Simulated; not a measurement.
# ClBiO4Sm, a composed functional: a self-consistent calculation at fixed positions

Program: an electronic-structure code (development build), plane waves with its own PAW datasets. The system is an isolated atom, molecule or cluster in a periodic box.

## Input

Lengths are in Å, energies in eV and positions fractional. Keys for the starting density, mixing and convergence are left out.

```yaml
crystal:
  lattice:
    - [18.07907, 0.0, 0.0]
    - [0.0, 18.07907, 0.0]
    - [0.0, 0.0, 18.07907]
  atoms:
    - { symbol: Cl, position: [0.5, 0.5, 0.5] }
    - { symbol: Bi, position: [0.60540814, 0.39459186, 0.394864655] }
    - { symbol: O, position: [0.60540814, 0.5, 0.335452991] }
    - { symbol: Sm, position: [0.5, 0.5, 0.257305297], spin: 5 }
    - { symbol: O, position: [0.39459186, 0.5, 0.335452991] }
    - { symbol: O, position: [0.5, 0.60540814, 0.335452991] }
    - { symbol: O, position: [0.5, 0.39459186, 0.335452991] }
kpoints:
  mp_grid: { grid: [1, 1, 1], shift: [0.0, 0.0, 0.0] }
magnetization:
  spin_polarized: true
scf:
  occupations: { method: gaussian, width: 0.0344 }
hamiltonian:
  pseudopotentials: { kind: paw }
  xc: { exchange: pbe, correlation: pbe }
basis:
  ecutwfc: 420
```

## Result

- Free energy: -23981.7847 eV per cell, -3425.9692 eV per atom (its zero depends on the PAW datasets)
- Energy extrapolated to zero smearing: -23981.7847 eV per cell
- Valence electrons: 62
- k-points at the start of the run: 1
- Spin: collinear
- Total spin moment of the cell: about 2.0 μB

Electrons near each atom are the smooth valence density's integral over a sphere (radii in Å: Cl 1.28, Bi 1.40, O 0.95, Sm 1.40). The spheres may overlap, only waves up to 11 Å⁻¹ are summed, and the values aren't ionic charges. The spin moments are the program's own, from other spheres that don't overlap.

| Atom | Electrons | Spin moment, μB |
|---|---|---|
| Cl 1 | 5.99 | -0.27 |
| Bi 2 | 12.63 | 0.01 |
| O 3 | 5.47 | -0.22 |
| Sm 4 | 13.70 | 5.20 |
| O 5 | 5.21 | -1.28 |
| O 6 | 5.21 | -1.28 |
| O 7 | 5.47 | -0.22 |

Long-wave Fourier components of the smooth valence density, as its integral over the cell times exp(-iG·r), in electrons:

| h k l | d, Å | Re | Im |
|---|---|---|---|
| 0 0 1 | 18.079 | -31.9 | -44.9 |
| 0 1 0 | 18.079 | -55.4 | -8.73 |
| 1 0 0 | 18.079 | -55.4 | 8.73 |
| 0 1 1 | 12.784 | 22.4 | 46.9 |
| 0 1 -1 | 12.784 | 33.0 | -33.5 |
| 1 0 1 | 12.784 | 33.0 | 33.5 |
| 1 0 -1 | 12.784 | 22.4 | -46.9 |
| 1 1 0 | 12.784 | 54.8 | 0.00 |
| 1 -1 0 | 12.784 | 44.4 | -13.6 |
| 1 1 1 | 10.438 | -28.1 | -39.1 |
| 1 1 -1 | 10.438 | -28.1 | 39.1 |
| 1 -1 1 | 10.438 | -28.4 | -22.5 |
| 1 -1 -1 | 10.438 | -11.9 | 43.3 |
| 0 0 2 | 9.040 | -15.6 | 35.6 |

This state isn't known to be the ground state.
